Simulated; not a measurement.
# Ge8Rh16, r2SCAN: a self-consistent calculation at fixed positions

Program: an electronic-structure code (development build), plane waves with its own PAW datasets. The cell is a slab in vacuum. It was generated, and needn't be a real material.

## Input

Lengths are in Å, energies in eV and positions fractional. Keys for the starting density, mixing and convergence are left out.

```yaml
crystal:
  lattice:
    - [7.771592, 0.0, 0.0]
    - [-0.125567, -4.023791, 0.0]
    - [0.0, 0.0, 21.06878]
  atoms:
    - { symbol: Ge, position: [0.579918, 0.257222, 0.041495] }
    - { symbol: Ge, position: [0.630492, 0.267119, 0.333022] }
    - { symbol: Ge, position: [0.433255, 0.780581, 0.21442] }
    - { symbol: Ge, position: [0.483988, 0.709651, 0.48228] }
    - { symbol: Ge, position: [0.106566, 0.738025, 0.067069] }
    - { symbol: Ge, position: [0.215196, 0.766049, 0.35051] }
    - { symbol: Ge, position: [0.924636, 0.3085, 0.198088] }
    - { symbol: Ge, position: [0.957532, 0.2108, 0.458791] }
    - { symbol: Rh, position: [0.220647, 0.299076, 0.139294] }
    - { symbol: Rh, position: [0.209486, 0.287771, 0.406369] }
    - { symbol: Rh, position: [0.821148, 0.712383, 0.12361] }
    - { symbol: Rh, position: [0.850512, 0.791676, 0.387876] }
    - { symbol: Rh, position: [0.729541, 0.749895, 0.253501] }
    - { symbol: Rh, position: [0.762576, 0.809512, 0.515711] }
    - { symbol: Rh, position: [0.35025, 0.265251, 0.525114] }
    - { symbol: Rh, position: [0.342017, 0.343967, 0.267474] }
    - { symbol: Rh, position: [0.622157, 0.260516, 0.175189] }
    - { symbol: Rh, position: [0.604733, 0.310087, 0.437828] }
    - { symbol: Rh, position: [0.428886, 0.726126, 0.083923] }
    - { symbol: Rh, position: [0.493595, 0.781307, 0.363628] }
    - { symbol: Rh, position: [0.085509, 0.699963, 0.205624] }
    - { symbol: Rh, position: [0.13079, 0.706134, 0.479054] }
    - { symbol: Rh, position: [0.947542, 0.255359, 0.055431] }
    - { symbol: Rh, position: [0.965608, 0.175696, 0.303292] }
kpoints:
  mp_grid: { grid: [3, 5, 1], shift: [0.5, 0.5, 0.0] }
magnetization:
  spin_polarized: false
scf:
  occupations: { method: fermi_dirac }
  lower_state_search: "off"
hamiltonian:
  pseudopotentials: { kind: paw }
  xc: r2scan
basis:
  ecutwfc: 500
```

## Result

- Free energy: -137061.3354 eV per cell, -5710.8890 eV per atom (its zero depends on the PAW datasets)
- Energy extrapolated to zero smearing: -137060.9916 eV per cell
- Valence electrons: 384
- k-points at the start of the run: 8
- Spin: not polarised

Electrons near each atom are the smooth valence density's integral over a sphere (radii in Å: Ge 1.40, Rh 1.40). The spheres may overlap, only waves up to 11 Å⁻¹ are summed, and the values aren't ionic charges.

| Atom | Electrons |
|---|---|
| Ge 1 | 12.74 |
| Ge 2 | 13.57 |
| Ge 3 | 13.42 |
| Ge 4 | 13.97 |
| Ge 5 | 13.29 |
| Ge 6 | 13.59 |
| Ge 7 | 14.28 |
| Ge 8 | 13.49 |
| Rh 9 | 16.38 |
| Rh 10 | 16.75 |
| Rh 11 | 16.37 |
| Rh 12 | 16.26 |
| Rh 13 | 16.34 |
| Rh 14 | 16.20 |
| Rh 15 | 16.28 |
| Rh 16 | 16.46 |
| Rh 17 | 16.36 |
| Rh 18 | 16.79 |
| Rh 19 | 16.26 |
| Rh 20 | 16.79 |
| Rh 21 | 16.80 |
| Rh 22 | 16.45 |
| Rh 23 | 16.33 |
| Rh 24 | 16.33 |

Long-wave Fourier components of the smooth valence density, as its integral over the cell times exp(-iG·r), in electrons:

| h k l | d, Å | Re | Im |
|---|---|---|---|
| 0 0 1 | 21.069 | -54.5 | -221 |
| 0 0 2 | 10.534 | 26.7 | -6.25 |
| 1 0 0 | 7.768 | -2.85 | 1.36 |
| 1 0 1 | 7.288 | 17.9 | 1.75 |
| 1 0 -1 | 7.288 | 11.0 | 7.87 |
| 0 0 3 | 7.023 | -51.2 | -63.4 |
| 1 0 2 | 6.252 | -3.51 | -13.6 |
| 1 0 -2 | 6.252 | -2.26 | 3.46 |
| 0 0 4 | 5.267 | 16.7 | -1.52 |
| 1 0 3 | 5.210 | -7.94 | -5.26 |
| 1 0 -3 | 5.210 | 0.12 | 12.5 |
| 1 0 4 | 4.359 | -7.50 | 12.5 |
| 1 0 -4 | 4.359 | -1.32 | -4.50 |
| 0 0 5 | 4.214 | -22.7 | -25.4 |

This state isn't known to be the ground state.
